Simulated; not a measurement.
# Al16As15, r2SCAN: a self-consistent calculation at fixed positions

Program: an electronic-structure code (development build), plane waves with its own PAW datasets. The cell is a crystal's, with a point defect. It was generated, and needn't be a real material.

## Input

Lengths are in Å, energies in eV and positions fractional. Keys for the starting density, mixing and convergence are left out.

```yaml
crystal:
  lattice:
    - [-5.6925697, 5.6925697, 5.6925697]
    - [5.6925697, -5.6925697, 5.6925697]
    - [5.6925697, 5.6925697, -5.6925697]
  atoms:
    - { symbol: Al, position: [0.0, 0.0, 0.996068044], spin: 0.25 }
    - { symbol: Al, position: [0.0, 0.246068044, 0.75], spin: 0.25 }
    - { symbol: Al, position: [0.0, 0.5, 0.5] }
    - { symbol: Al, position: [0.0, 0.75, 0.25] }
    - { symbol: Al, position: [0.246068044, 0.0, 0.75], spin: 0.25 }
    - { symbol: Al, position: [0.25, 0.25, 0.5] }
    - { symbol: Al, position: [0.25, 0.5, 0.25] }
    - { symbol: Al, position: [0.25, 0.75, 0.0] }
    - { symbol: Al, position: [0.5, 0.0, 0.5] }
    - { symbol: Al, position: [0.5, 0.25, 0.25] }
    - { symbol: Al, position: [0.5, 0.5, 0.0] }
    - { symbol: Al, position: [0.5, 0.75, 0.75] }
    - { symbol: Al, position: [0.75, 0.0, 0.25] }
    - { symbol: Al, position: [0.75, 0.25, 0.0] }
    - { symbol: Al, position: [0.75, 0.5, 0.75] }
    - { symbol: Al, position: [0.753931956, 0.753931956, 0.503931956], spin: 0.25 }
    - { symbol: As, position: [0.25, 0.25, 0.25] }
    - { symbol: As, position: [0.25, 0.5, 0.0] }
    - { symbol: As, position: [0.25, 0.75, 0.75] }
    - { symbol: As, position: [0.25, 0.0, 0.5] }
    - { symbol: As, position: [0.5, 0.25, 0.0] }
    - { symbol: As, position: [0.5, 0.5, 0.75] }
    - { symbol: As, position: [0.5, 0.75, 0.5] }
    - { symbol: As, position: [0.5, 0.0, 0.25] }
    - { symbol: As, position: [0.75, 0.25, 0.75] }
    - { symbol: As, position: [0.75, 0.5, 0.5] }
    - { symbol: As, position: [0.75, 0.75, 0.25] }
    - { symbol: As, position: [0.75, 0.0, 0.0] }
    - { symbol: As, position: [0.0, 0.25, 0.5] }
    - { symbol: As, position: [0.0, 0.5, 0.25] }
    - { symbol: As, position: [0.0, 0.75, 0.0] }
kpoints:
  mp_grid: { grid: [3, 3, 3], shift: [0.5, 0.5, 0.5] }
magnetization:
  spin_polarized: true
scf:
  occupations: { method: fermi_dirac, width: 0.036 }
hamiltonian:
  pseudopotentials: { kind: paw }
  xc: r2scan
basis:
  ecutwfc: 500
```

## Result

- Free energy: -81630.3555 eV per cell, -2633.2373 eV per atom (its zero depends on the PAW datasets)
- Energy extrapolated to zero smearing: -81630.3453 eV per cell
- Valence electrons: 273
- k-points at the start of the run: 4
- Spin: collinear

Electrons near each atom are the smooth valence density's integral over a sphere (radii in Å: Al 1.40, As 1.40). The spheres may overlap, only waves up to 11 Å⁻¹ are summed, and the values aren't ionic charges. The spin moments are the program's own, from other spheres that don't overlap.

| Atom | Electrons | Spin moment, μB |
|---|---|---|
| Al 1 | 1.95 | 0.06 |
| Al 2 | 1.95 | 0.06 |
| Al 3 | 2.16 | 0.01 |
| Al 4 | 2.16 | 0.01 |
| Al 5 | 1.95 | 0.06 |
| Al 6 | 2.16 | 0.01 |
| Al 7 | 2.16 | 0.01 |
| Al 8 | 2.16 | 0.01 |
| Al 9 | 2.16 | 0.01 |
| Al 10 | 2.16 | 0.01 |
| Al 11 | 2.16 | 0.01 |
| Al 12 | 2.16 | 0.01 |
| Al 13 | 2.16 | 0.01 |
| Al 14 | 2.16 | 0.01 |
| Al 15 | 2.16 | 0.01 |
| Al 16 | 1.95 | 0.06 |
| As 17 | 14.33 | 0.00 |
| As 18 | 14.33 | 0.00 |
| As 19 | 14.33 | 0.00 |
| As 20 | 14.33 | 0.00 |
| As 21 | 14.33 | 0.00 |
| As 22 | 14.35 | 0.01 |
| As 23 | 14.33 | 0.00 |
| As 24 | 14.35 | 0.01 |
| As 25 | 14.33 | 0.00 |
| As 26 | 14.33 | 0.00 |
| As 27 | 14.33 | 0.00 |
| As 28 | 14.33 | 0.00 |
| As 29 | 14.33 | 0.00 |
| As 30 | 14.35 | 0.01 |
| As 31 | 14.33 | 0.00 |

Long-wave Fourier components of the smooth valence density, as its integral over the cell times exp(-iG·r), in electrons:

| h k l | d, Å | Re | Im |
|---|---|---|---|
| 0 0 1 | 8.050 | 0.00 | -13.9 |
| 0 1 0 | 8.050 | -13.9 | 0.00 |
| 0 1 -1 | 8.050 | 0.00 | 13.9 |
| 1 0 0 | 8.050 | -13.9 | 0.00 |
| 1 0 -1 | 8.050 | 0.00 | 13.9 |
| 1 -1 0 | 8.050 | -13.9 | 0.00 |
| 1 1 -1 | 5.693 | 0.00 | 13.1 |
| 1 -1 1 | 5.693 | 0.00 | -13.1 |
| 1 -1 -1 | 5.693 | 0.00 | 13.1 |
| 0 1 1 | 4.648 | -0.10 | -12.4 |
| 0 1 -2 | 4.648 | 12.4 | -0.10 |
| 0 2 -1 | 4.648 | -0.10 | 12.4 |
| 1 0 1 | 4.648 | -0.10 | -12.4 |
| 1 0 -2 | 4.648 | 12.4 | -0.10 |

This state isn't known to be the ground state.
